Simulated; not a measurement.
# CdNi3N, HSE06: a self-consistent calculation at fixed positions

Program: an electronic-structure code (development build), plane waves with its own PAW datasets. The cell is strained, with displaced atoms. It was generated, and needn't be a real material.

## Input

Lengths are in Å, energies in eV and positions fractional. Keys for the starting density, mixing and convergence are left out.

```yaml
crystal:
  lattice:
    - [3.962416, -0.062933, 0.037785]
    - [-0.062933, 3.942489, -0.020987]
    - [0.037785, -0.020987, 3.932054]
  atoms:
    - { symbol: Cd, position: [0.030162, 0.967068, 0.037766] }
    - { symbol: Ni, position: [0.000867, 0.507421, 0.484093] }
    - { symbol: Ni, position: [0.471972, 0.996546, 0.537242] }
    - { symbol: Ni, position: [0.543728, 0.514536, 0.98348] }
    - { symbol: "N", position: [0.443825, 0.479196, 0.450119] }
kpoints:
  mp_grid: { grid: [3, 3, 3], shift: [0, 0, 0] }
magnetization:
  spin_polarized: false
scf:
  occupations: { method: fermi_dirac }
hamiltonian:
  pseudopotentials: { kind: paw }
  xc: hse06
basis:
  ecutwfc: 420
```

## Result

The hybrid ran on the mesh above. Its free energy and density were then corrected to a 5×5×5 mesh, by adding the change that a PBE run showed between the two meshes.

- Free energy: -26154.3529 eV per cell, -5230.8706 eV per atom (its zero depends on the PAW datasets)
- Valence electrons: 79
- k-points at the start of the run: 14
- Spin: not polarised

Electrons near each atom are the smooth valence density's integral over a sphere (radii in Å: Cd 1.40, Ni 1.38, N 1.02). The spheres may overlap, only waves up to 11 Å⁻¹ are summed, and the values aren't ionic charges.

| Atom | Electrons |
|---|---|
| Cd 1 | 18.87 |
| Ni 2 | 18.06 |
| Ni 3 | 17.85 |
| Ni 4 | 17.88 |
| N 5 | 5.00 |

Long-wave Fourier components of the smooth valence density, as its integral over the cell times exp(-iG·r), in electrons:

| h k l | d, Å | Re | Im |
|---|---|---|---|
| 1 0 0 | 3.960 | -2.69 | -2.96 |
| 0 1 0 | 3.941 | -3.64 | 5.14 |
| 0 0 1 | 3.931 | -3.31 | -1.32 |
| 1 -1 0 | 2.839 | 1.62 | -9.33 |
| 1 0 1 | 2.817 | 1.16 | -3.06 |
| 0 1 -1 | 2.797 | 1.90 | 2.20 |
| 0 1 1 | 2.769 | 2.60 | 4.33 |
| 1 0 -1 | 2.764 | 2.51 | 12.2 |
| 1 1 0 | 2.750 | 1.65 | -4.87 |
| 1 -1 1 | 2.325 | 41.8 | -8.01 |
| 1 -1 -1 | 2.279 | 41.6 | -1.03 |
| 1 1 1 | 2.260 | 42.9 | -7.00 |
| 1 1 -1 | 2.247 | 39.9 | 0.07 |
| 2 0 0 | 1.980 | 39.2 | -4.07 |

This state isn't known to be the ground state.
